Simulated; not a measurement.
# CuCl2Ca2O2, r2SCAN: a self-consistent calculation at fixed positions

Program: an electronic-structure code (development build), plane waves with its own PAW datasets. The cell matches entry 1550295 of the Crystallography Open Database, at 0.994 times its volume per atom.

## Input

Lengths are in Å, energies in eV and positions fractional. Keys for the starting density, mixing and convergence are left out.

```yaml
crystal:
  lattice:
    - [-1.93028557, 1.93028557, 7.5016147]
    - [1.93028557, -1.93028557, 7.5016147]
    - [1.93028557, 1.93028557, -7.5016147]
  atoms:
    - { symbol: Cu, position: [0.5, 0.5, 0.0], spin: 1.0 }
    - { symbol: Cl, position: [0.31738, 0.31738, 0.0] }
    - { symbol: Cl, position: [0.68262, 0.68262, 0.0] }
    - { symbol: Ca, position: [0.10434, 0.10434, 0.0] }
    - { symbol: Ca, position: [0.89566, 0.89566, 0.0] }
    - { symbol: O, position: [0.5, 0.0, 0.5] }
    - { symbol: O, position: [0.0, 0.5, 0.5] }
kpoints:
  mp_grid: { grid: [5, 5, 7], shift: [0.0, 0.0, 0.0] }
magnetization:
  spin_polarized: true
scf:
  occupations: { method: tetrahedron }
hamiltonian:
  pseudopotentials: { kind: paw }
  xc: r2scan
basis:
  ecutwfc: 500
```

## Result

- Free energy: -13589.8667 eV per cell, -1941.4095 eV per atom (its zero depends on the PAW datasets)
- Valence electrons: 65
- k-points at the start of the run: 54
- Spin: collinear, with every site's spin moment under 0.01 μB

Electrons near each atom are the smooth valence density's integral over a sphere (radii in Å: Cu 1.40, Cl 1.28, Ca 1.40, O 0.95). The spheres may overlap, only waves up to 11 Å⁻¹ are summed, and the values aren't ionic charges.

| Atom | Electrons |
|---|---|
| Cu 1 | 19.29 |
| Cl 2 | 6.27 |
| Cl 3 | 6.27 |
| Ca 4 | 8.44 |
| Ca 5 | 8.44 |
| O 6 | 5.73 |
| O 7 | 5.73 |

Long-wave Fourier components of the smooth valence density, as its integral over the cell times exp(-iG·r), in electrons:

| h k l | d, Å | Re | Im |
|---|---|---|---|
| 1 1 -1 | 7.502 | 25.8 | 0.00 |
| 2 2 -2 | 3.751 | 13.5 | 0.00 |
| 0 1 0 | 3.739 | -9.07 | 0.00 |
| 0 1 -1 | 3.739 | -9.07 | 0.00 |
| 1 0 0 | 3.739 | -9.07 | 0.00 |
| 1 0 -1 | 3.739 | -9.07 | 0.00 |
| 1 2 -1 | 3.056 | -11.9 | 0.00 |
| 1 2 -2 | 3.056 | -11.9 | 0.00 |
| 2 1 -1 | 3.056 | -11.9 | 0.00 |
| 2 1 -2 | 3.056 | -11.9 | 0.00 |
| 0 0 1 | 2.730 | 21.8 | 0.00 |
| 1 -1 0 | 2.730 | 21.8 | 0.00 |
| 1 1 0 | 2.565 | 4.28 | 0.00 |
| 0 2 -1 | 2.565 | 4.28 | 0.00 |

This state isn't known to be the ground state.
